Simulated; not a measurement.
# B3LiCa4N6, a composed functional: a self-consistent calculation at fixed positions

Program: an electronic-structure code (development build), plane waves with its own PAW datasets. The cell is disordered. It was generated, and needn't be a real material.

## Input

Lengths are in Å, energies in eV and positions fractional. Keys for the starting density, mixing and convergence are left out.

```yaml
crystal:
  lattice:
    - [7.221058, -0.247035, -0.680339]
    - [0.581099, 4.699817, -0.090387]
    - [-0.27132, 0.352836, 5.668211]
  atoms:
    - { symbol: B, position: [0.582609, 0.065149, 0.175177] }
    - { symbol: B, position: [0.97663, 0.066189, 0.619766] }
    - { symbol: B, position: [0.831456, 0.238735, 0.186311] }
    - { symbol: Li, position: [0.58417, 0.256798, 0.81753] }
    - { symbol: Ca, position: [0.856082, 0.726843, 0.341127] }
    - { symbol: Ca, position: [0.446139, 0.790127, 0.828157] }
    - { symbol: Ca, position: [0.406383, 0.467909, 0.355632] }
    - { symbol: Ca, position: [0.189772, 0.338699, 0.873581] }
    - { symbol: "N", position: [0.152144, 0.758799, 0.583292] }
    - { symbol: "N", position: [0.858065, 0.304661, 0.803739] }
    - { symbol: "N", position: [0.903701, 0.601912, 0.9601] }
    - { symbol: "N", position: [0.227936, 0.096878, 0.505053] }
    - { symbol: "N", position: [0.688509, 0.550604, 0.620802] }
    - { symbol: "N", position: [0.081424, 0.334588, 0.265239] }
kpoints:
  mp_grid: { grid: [3, 4, 3], shift: [0.5, 0.5, 0.0] }
magnetization:
  spin_polarized: false
scf:
  occupations: { method: fermi_dirac }
  lower_state_search: "off"
hamiltonian:
  pseudopotentials: { kind: paw }
  xc: { exchange: r2scan, correlation: pbe }
basis:
  ecutwfc: 500
```

## Result

- Free energy: -10257.0007 eV per cell, -732.6429 eV per atom (its zero depends on the PAW datasets)
- Energy extrapolated to zero smearing: -10256.9366 eV per cell
- Valence electrons: 82
- k-points at the start of the run: 18
- Spin: not polarised

Electrons near each atom are the smooth valence density's integral over a sphere (radii in Å: B 1.15, Li 1.40, Ca 1.40, N 1.02). The spheres may overlap, only waves up to 11 Å⁻¹ are summed, and the values aren't ionic charges.

| Atom | Electrons |
|---|---|
| B 1 | 2.48 |
| B 2 | 2.48 |
| B 3 | 2.33 |
| Li 4 | 3.37 |
| Ca 5 | 8.84 |
| Ca 6 | 8.66 |
| Ca 7 | 8.55 |
| Ca 8 | 8.71 |
| N 9 | 4.69 |
| N 10 | 4.70 |
| N 11 | 4.55 |
| N 12 | 4.64 |
| N 13 | 4.65 |
| N 14 | 4.60 |

Long-wave Fourier components of the smooth valence density, as its integral over the cell times exp(-iG·r), in electrons:

| h k l | d, Å | Re | Im |
|---|---|---|---|
| 1 0 0 | 7.149 | 4.84 | -3.62 |
| 0 0 1 | 5.620 | -4.95 | 5.44 |
| 1 0 -1 | 4.772 | -4.30 | 5.93 |
| 0 1 0 | 4.711 | -14.0 | -1.18 |
| 1 0 1 | 4.133 | 2.79 | -0.31 |
| 1 1 0 | 4.121 | -7.94 | -5.64 |
| 1 -1 0 | 3.770 | 5.54 | 1.78 |
| 0 1 1 | 3.703 | -1.66 | -4.10 |
| 2 0 0 | 3.575 | -1.31 | 6.76 |
| 0 1 -1 | 3.524 | -1.02 | -7.30 |
| 1 1 -1 | 3.390 | -21.0 | -6.34 |
| 1 -1 -1 | 3.317 | -9.56 | 18.0 |
| 1 1 1 | 3.260 | 4.21 | 3.15 |
| 2 0 -1 | 3.240 | -1.08 | 4.05 |

This state isn't known to be the ground state.
